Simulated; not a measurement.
# Se4Cr2Cu2, r2SCAN: a self-consistent calculation at fixed positions

Program: an electronic-structure code (development build), plane waves with its own PAW datasets. The cell is a slab in vacuum. It was generated, and needn't be a real material.

## Input

Lengths are in Å, energies in eV and positions fractional. Keys for the starting density, mixing and convergence are left out.

```yaml
crystal:
  lattice:
    - [3.868261, 0.0, 0.0]
    - [-2.01814, 3.315778, 0.0]
    - [0.0, 0.0, 26.84740883]
  atoms:
    - { symbol: Se, position: [0.826046, 0.051795, 0.34729918], spin: 0.0 }
    - { symbol: Se, position: [0.442005, 0.304723, 0.5912317], spin: 0.0 }
    - { symbol: Se, position: [0.796798, 0.014573, 0.44427108], spin: 0.0 }
    - { symbol: Se, position: [0.406738, 0.248136, 0.68339589], spin: 0.0 }
    - { symbol: Cr, position: [0.477726, 0.375425, 0.40802944], spin: 3.0 }
    - { symbol: Cr, position: [0.090445, 0.610551, 0.64201704], spin: -3.0 }
    - { symbol: Cu, position: [0.21705, 0.767343, 0.31660411], spin: 1.0 }
    - { symbol: Cu, position: [0.702986, 0.965824, 0.53336347], spin: -1.0 }
kpoints:
  mp_grid: { grid: [5, 5, 1], shift: [0.5, 0.0, 0.0] }
magnetization:
  spin_polarized: true
scf:
  occupations: { method: fermi_dirac, width: 0.0367 }
hamiltonian:
  pseudopotentials: { kind: paw }
  xc: r2scan
efield:
  axis: 3
  dipole_correction: true
  amplitude: -0.01
basis:
  ecutwfc: 500
```

## Result

- Free energy: -41940.1019 eV per cell, -5242.5127 eV per atom (its zero depends on the PAW datasets)
- Energy extrapolated to zero smearing: -41940.0966 eV per cell
- Valence electrons: 130
- k-points at the start of the run: 13
- Spin: collinear
- Total spin moment of the cell: about 0.2 μB

Electrons near each atom are the smooth valence density's integral over a sphere (radii in Å: Se 1.40, Cr 1.40, Cu 1.40). The spheres may overlap, only waves up to 11 Å⁻¹ are summed, and the values aren't ionic charges. The spin moments are the program's own, from other spheres that don't overlap.

| Atom | Electrons | Spin moment, μB |
|---|---|---|
| Se 1 | 15.40 | -0.06 |
| Se 2 | 15.22 | 0.06 |
| Se 3 | 15.35 | -0.14 |
| Se 4 | 15.19 | 0.21 |
| Cr 5 | 13.28 | 3.22 |
| Cr 6 | 13.32 | -3.17 |
| Cu 7 | 18.61 | -0.01 |
| Cu 8 | 18.26 | -0.03 |

Long-wave Fourier components of the smooth valence density, as the integral over the cell of the density times exp(-iG·r), in electrons:

| h k l | d, Å | Re | Im |
|---|---|---|---|
| 0 0 1 | 26.847 | -90.5 | -5.44 |
| 0 0 2 | 13.424 | 9.75 | 4.36 |
| 0 0 3 | 8.949 | 40.4 | 2.49 |
| 0 0 4 | 6.712 | -29.8 | -7.80 |
| 0 0 5 | 5.370 | -6.42 | 5.93 |
| 0 0 6 | 4.475 | 17.5 | 0.34 |
| 0 0 7 | 3.835 | 6.54 | -2.30 |
| 1 -1 0 | 3.378 | 0.38 | 7.54 |
| 0 0 8 | 3.356 | -32.8 | -5.02 |
| 1 -1 1 | 3.352 | 11.8 | -4.59 |
| 1 -1 -1 | 3.352 | -22.8 | -21.5 |
| 0 1 0 | 3.316 | 20.5 | -9.50 |
| 1 0 0 | 3.304 | -14.5 | 3.78 |
| 0 1 1 | 3.291 | -1.01 | -5.94 |

This state isn't known to be the ground state.
